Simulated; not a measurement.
# ScTmSe2, r2SCAN: a self-consistent calculation at fixed positions

Program: an electronic-structure code (development build), plane waves with its own PAW datasets. The cell is a known structure type with other elements put in, at an estimated volume. It was generated, and needn't be a real material.

## Input

Lengths are in Å, energies in eV and positions fractional. Keys for the starting density, mixing and convergence are left out.

```yaml
crystal:
  lattice:
    - [1.946348, 3.37117, 0.0]
    - [-1.946348, 3.37117, 0.0]
    - [0.0, -2.247447, 7.127616]
  atoms:
    - { symbol: Sc, position: [0.0, 0.0, 0.0] }
    - { symbol: Tm, position: [0.5, 0.5, 0.5] }
    - { symbol: Se, position: [0.23376, 0.23376, 0.70128] }
    - { symbol: Se, position: [0.76624, 0.76624, 0.29872] }
kpoints:
  mp_grid: { grid: [5, 5, 3], shift: [0.0, 0.0, 0.5] }
magnetization:
  spin_polarized: false
scf:
  occupations: { method: gaussian, width: 0.0565 }
  lower_state_search: standard
hamiltonian:
  pseudopotentials: { kind: paw }
  xc: r2scan
basis:
  ecutwfc: 500
```

## Result

- Free energy: -26025.0799 eV per cell, -6506.2700 eV per atom (its zero depends on the PAW datasets)
- Energy extrapolated to zero smearing: -26025.0746 eV per cell
- Valence electrons: 66
- k-points at the start of the run: 24
- Spin: not polarised

Electrons near each atom are the smooth valence density's integral over a sphere (radii in Å: Sc 1.40, Tm 1.40, Se 1.40). The spheres may overlap, only waves up to 11 Å⁻¹ are summed, and the values aren't ionic charges.

| Atom | Electrons |
|---|---|
| Sc 1 | 9.21 |
| Tm 2 | 21.20 |
| Se 3 | 15.29 |
| Se 4 | 15.29 |

Long-wave Fourier components of the smooth valence density, as its integral over the cell times exp(-iG·r), in electrons:

| h k l | d, Å | Re | Im |
|---|---|---|---|
| 0 0 1 | 7.128 | -20.5 | 0.00 |
| 0 0 2 | 3.564 | 4.58 | 0.00 |
| 1 0 0 | 3.330 | -7.61 | 0.00 |
| 0 1 0 | 3.330 | -7.61 | 0.00 |
| 1 1 -1 | 3.330 | -7.61 | 0.00 |
| 1 0 -1 | 3.215 | 0.64 | 0.00 |
| 0 1 -1 | 3.215 | 0.64 | 0.00 |
| 1 1 0 | 3.215 | 0.64 | 0.00 |
| 1 0 1 | 2.852 | 40.7 | 0.00 |
| 0 1 1 | 2.852 | 40.7 | 0.00 |
| 1 1 -2 | 2.852 | 40.7 | 0.00 |
| 1 0 -2 | 2.647 | 0.74 | 0.00 |
| 0 1 -2 | 2.647 | 0.74 | 0.00 |
| 1 1 1 | 2.647 | 0.74 | 0.00 |

This state isn't known to be the ground state.
